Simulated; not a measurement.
# Au4La4, PBE: a self-consistent calculation at fixed positions

Program: an electronic-structure code (development build), plane waves with its own PAW datasets. The cell is a known structure type with other elements put in, at an estimated volume. It was generated, and needn't be a real material.

## Input

Lengths are in Å, energies in eV and positions fractional. Keys for the starting density, mixing and convergence are left out.

```yaml
crystal:
  lattice:
    - [6.074369, 0.0, 0.0]
    - [-0.303304, 6.223684, 0.0]
    - [-1.338555, -1.869836, 6.087753]
  atoms:
    - { symbol: Au, position: [0.198, 0.101, 0.286] }
    - { symbol: Au, position: [0.802, 0.899, 0.714] }
    - { symbol: La, position: [0.675, 0.794, 0.166] }
    - { symbol: La, position: [0.325, 0.206, 0.834] }
    - { symbol: Au, position: [0.877, 0.303, 0.049] }
    - { symbol: Au, position: [0.123, 0.697, 0.951] }
    - { symbol: La, position: [0.281, 0.653, 0.489] }
    - { symbol: La, position: [0.719, 0.347, 0.511] }
kpoints:
  mp_grid: { grid: [3, 3, 3], shift: [0.0, 0.0, 0.5] }
magnetization:
  spin_polarized: false
scf:
  occupations: { method: fermi_dirac, width: 0.0224 }
  lower_state_search: "off"
hamiltonian:
  pseudopotentials: { kind: paw }
  xc: pbe
basis:
  ecutwfc: 420
```

## Result

- Free energy: -77602.6432 eV per cell, -9700.3304 eV per atom (its zero depends on the PAW datasets)
- Energy extrapolated to zero smearing: -77602.6360 eV per cell
- Valence electrons: 120
- k-points at the start of the run: 14
- Spin: not polarised

Electrons near each atom are the smooth valence density's integral over a sphere (radii in Å: Au 1.40, La 1.40). The spheres may overlap, only waves up to 11 Å⁻¹ are summed, and the values aren't ionic charges.

| Atom | Electrons |
|---|---|
| Au 1 | 17.82 |
| Au 2 | 17.82 |
| La 3 | 8.14 |
| La 4 | 8.14 |
| Au 5 | 17.82 |
| Au 6 | 17.82 |
| La 7 | 8.19 |
| La 8 | 8.19 |

Long-wave Fourier components of the smooth valence density, as its integral over the cell times exp(-iG·r), in electrons:

| h k l | d, Å | Re | Im |
|---|---|---|---|
| 0 0 1 | 6.088 | 16.3 | 0.00 |
| 0 1 0 | 5.949 | 11.0 | 0.00 |
| 1 0 0 | 5.907 | 24.0 | 0.00 |
| 0 1 -1 | 5.062 | 9.21 | 0.00 |
| 1 0 -1 | 4.826 | 31.0 | 0.00 |
| 1 -1 0 | 4.449 | -1.68 | 0.00 |
| 1 1 -1 | 4.037 | 33.3 | 0.00 |
| 1 1 0 | 3.974 | 2.75 | 0.00 |
| 1 0 1 | 3.825 | 4.60 | 0.00 |
| 0 1 1 | 3.741 | -20.2 | 0.00 |
| 1 -1 1 | 3.676 | -21.9 | 0.00 |
| 1 -1 -1 | 3.513 | -12.1 | 0.00 |
| 0 1 -2 | 3.104 | -28.8 | 0.00 |
| 0 2 -1 | 3.049 | -5.61 | 0.00 |

This state isn't known to be the ground state.
